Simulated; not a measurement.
# K2TeCl6, PBE: a self-consistent calculation at fixed positions

Program: an electronic-structure code (development build), plane waves with its own PAW datasets. The cell is a known structure type with other elements put in, at an estimated volume. It was generated, and needn't be a real material.

## Input

Lengths are in Å, energies in eV and positions fractional. Keys for the starting density, mixing and convergence are left out.

```yaml
crystal:
  lattice:
    - [0.0, 5.238748, 5.238748]
    - [5.238748, 0.0, 5.238748]
    - [5.238748, 5.238748, 0.0]
  atoms:
    - { symbol: K, position: [0.25, 0.25, 0.25] }
    - { symbol: K, position: [0.75, 0.75, 0.75] }
    - { symbol: Te, position: [0.0, 0.0, 0.0] }
    - { symbol: Cl, position: [0.7532, 0.2468, 0.2468] }
    - { symbol: Cl, position: [0.2468, 0.7532, 0.2468] }
    - { symbol: Cl, position: [0.2468, 0.7532, 0.7532] }
    - { symbol: Cl, position: [0.7532, 0.2468, 0.7532] }
    - { symbol: Cl, position: [0.2468, 0.2468, 0.7532] }
    - { symbol: Cl, position: [0.7532, 0.7532, 0.2468] }
kpoints:
  mp_grid: { grid: [3, 3, 3], shift: [0.0, 0.0, 0.0] }
magnetization:
  spin_polarized: false
scf:
  occupations: { method: fermi_dirac }
  lower_state_search: "off"
hamiltonian:
  pseudopotentials: { kind: paw }
  xc: pbe
basis:
  ecutwfc: 420
```

## Result

- Free energy: -16543.7510 eV per cell, -1838.1946 eV per atom (its zero depends on the PAW datasets)
- Energy extrapolated to zero smearing: -16543.7510 eV per cell
- Valence electrons: 76
- k-points at the start of the run: 4
- Spin: not polarised

Electrons near each atom are the smooth valence density's integral over a sphere (radii in Å: K 1.40, Te 1.40, Cl 1.28). The spheres may overlap, only waves up to 11 Å⁻¹ are summed, and the values aren't ionic charges.

| Atom | Electrons |
|---|---|
| K 1 | 7.76 |
| K 2 | 7.76 |
| Te 3 | 13.78 |
| Cl 4 | 6.16 |
| Cl 5 | 6.16 |
| Cl 6 | 6.16 |
| Cl 7 | 6.16 |
| Cl 8 | 6.16 |
| Cl 9 | 6.16 |

Long-wave Fourier components of the smooth valence density, as its integral over the cell times exp(-iG·r), in electrons:

| h k l | d, Å | Re | Im |
|---|---|---|---|
| 0 0 1 | 6.049 | 14.1 | 0.00 |
| 0 1 0 | 6.049 | 14.1 | 0.00 |
| 1 0 0 | 6.049 | 14.1 | 0.00 |
| 1 1 1 | 6.049 | 14.1 | 0.00 |
| 0 1 1 | 5.239 | 10.0 | 0.00 |
| 1 0 1 | 5.239 | 10.0 | 0.00 |
| 1 1 0 | 5.239 | 10.0 | 0.00 |
| 0 1 -1 | 3.704 | 13.4 | 0.00 |
| 1 0 -1 | 3.704 | 13.4 | 0.00 |
| 1 1 2 | 3.704 | 13.4 | 0.00 |
| 1 2 1 | 3.704 | 13.4 | 0.00 |
| 1 -1 0 | 3.704 | 13.4 | 0.00 |
| 2 1 1 | 3.704 | 13.4 | 0.00 |
| 0 1 2 | 3.159 | 9.42 | 0.00 |

This state isn't known to be the ground state.
